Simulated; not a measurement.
# CdCl, PBE: a self-consistent calculation at fixed positions

Program: an electronic-structure code (development build), plane waves with its own PAW datasets. The cell is a known structure type with other elements put in, then strained and with its atoms displaced. It was generated, and needn't be a real material.

## Input

Lengths are in Å, energies in eV and positions fractional. Keys for the starting density, mixing and convergence are left out.

```yaml
crystal:
  lattice:
    - [0.012186, 2.783526, 2.780573]
    - [2.795943, 0.004313, 2.788447]
    - [2.782, 2.777456, 0.018256]
  atoms:
    - { symbol: Cd, position: [0.996069, 0.000472, 0.02774] }
    - { symbol: Cl, position: [0.489535, 0.493156, 0.509455] }
kpoints:
  mp_grid: { grid: [6, 6, 6], shift: [0.0, 0.0, 0.0] }
magnetization:
  spin_polarized: false
scf:
  occupations: { method: fermi_dirac, width: 0.0377 }
  lower_state_search: "off"
hamiltonian:
  pseudopotentials: { kind: paw }
  xc: pbe
basis:
  ecutwfc: 420
```

## Result

- Free energy: -9334.4479 eV per cell, -4667.2240 eV per atom (its zero depends on the PAW datasets)
- Energy extrapolated to zero smearing: -9334.4446 eV per cell
- Valence electrons: 27
- k-points at the start of the run: 112
- Spin: not polarised

Electrons near each atom are the smooth valence density's integral over a sphere (radii in Å: Cd 1.40, Cl 1.28). The spheres may overlap, only waves up to 11 Å⁻¹ are summed, and the values aren't ionic charges.

| Atom | Electrons |
|---|---|
| Cd 1 | 18.66 |
| Cl 2 | 6.23 |

Long-wave Fourier components of the smooth valence density, as its integral over the cell times exp(-iG·r), in electrons:

| h k l | d, Å | Re | Im |
|---|---|---|---|
| 1 1 1 | 3.222 | 10.1 | -2.32 |
| 0 1 0 | 3.215 | 10.2 | -0.20 |
| 1 0 0 | 3.203 | 10.2 | 0.10 |
| 0 0 1 | 3.194 | 10.0 | -2.20 |
| 0 1 1 | 2.783 | 15.7 | -2.30 |
| 1 0 1 | 2.778 | 15.7 | -1.87 |
| 1 1 0 | 2.775 | 15.8 | 0.62 |
| 1 2 1 | 1.974 | 10.3 | -1.29 |
| 2 1 1 | 1.967 | 10.3 | -1.01 |
| 1 -1 0 | 1.967 | 10.4 | 0.28 |
| 1 1 2 | 1.966 | 9.90 | -2.93 |
| 0 1 -1 | 1.960 | 10.2 | 1.67 |
| 1 0 -1 | 1.956 | 10.1 | 1.94 |
| 1 2 2 | 1.682 | 6.24 | -2.38 |

This state isn't known to be the ground state.
